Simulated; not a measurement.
# SnHgK2Se4, PBE: a self-consistent calculation at fixed positions

Program: an electronic-structure code (development build), plane waves with its own PAW datasets. The cell is strained, with displaced atoms. It was generated, and needn't be a real material.

## Input

Lengths are in Å, energies in eV and positions fractional. Keys for the starting density, mixing and convergence are left out.

```yaml
crystal:
  lattice:
    - [-4.042345, 4.054256, 3.326652]
    - [4.09837, -4.093463, 3.437208]
    - [3.988452, 4.03957, -3.372168]
  atoms:
    - { symbol: Sn, position: [0.47687, 0.503375, 0.991296] }
    - { symbol: Hg, position: [0.016338, 0.01611, 0.016229] }
    - { symbol: K, position: [0.464138, 0.987019, 0.494319] }
    - { symbol: K, position: [0.990653, 0.473274, 0.497731] }
    - { symbol: Se, position: [0.572714, 0.558727, 0.646221] }
    - { symbol: Se, position: [0.464009, 0.096803, 0.013888] }
    - { symbol: Se, position: [0.91802, 0.936436, 0.33557] }
    - { symbol: Se, position: [0.066258, 0.419062, 0.013609] }
kpoints:
  mp_grid: { grid: [4, 4, 3], shift: [0.0, 0.5, 0.0] }
magnetization:
  spin_polarized: false
scf:
  occupations: { method: fermi_dirac }
  lower_state_search: "off"
hamiltonian:
  pseudopotentials: { kind: paw }
  xc: pbe
basis:
  ecutwfc: 420
```

## Result

- Free energy: -44794.6850 eV per cell, -5599.3356 eV per atom (its zero depends on the PAW datasets)
- Energy extrapolated to zero smearing: -44794.6848 eV per cell
- Valence electrons: 116
- k-points at the start of the run: 24
- Spin: not polarised

Electrons near each atom are the smooth valence density's integral over a sphere (radii in Å: Sn 1.40, Hg 1.40, K 1.40, Se 1.40). The spheres may overlap, only waves up to 11 Å⁻¹ are summed, and the values aren't ionic charges.

| Atom | Electrons |
|---|---|
| Sn 1 | 12.21 |
| Hg 2 | 18.67 |
| K 3 | 7.84 |
| K 4 | 7.86 |
| Se 5 | 14.99 |
| Se 6 | 14.94 |
| Se 7 | 15.07 |
| Se 8 | 15.05 |

Long-wave Fourier components of the smooth valence density, as its integral over the cell times exp(-iG·r), in electrons:

| h k l | d, Å | Re | Im |
|---|---|---|---|
| 1 -1 0 | 5.758 | 24.4 | 2.82 |
| 0 0 1 | 5.683 | 26.5 | -4.85 |
| 0 1 0 | 5.229 | 4.74 | -6.39 |
| 0 1 -1 | 5.218 | 6.80 | 2.44 |
| 1 0 0 | 5.161 | 4.56 | -0.25 |
| 1 0 -1 | 5.147 | 5.83 | 4.28 |
| 1 -1 1 | 4.046 | 8.97 | 2.37 |
| 1 -1 -1 | 4.043 | 4.76 | 2.53 |
| 1 1 -1 | 3.381 | -13.0 | 3.53 |
| 1 -2 0 | 3.229 | 4.64 | -31.1 |
| 1 -2 1 | 3.227 | 3.99 | -37.3 |
| 0 1 1 | 3.189 | 4.23 | -36.6 |
| 0 1 -2 | 3.181 | 3.86 | -32.6 |
| 2 -1 0 | 3.181 | 7.01 | 31.7 |

This state isn't known to be the ground state.
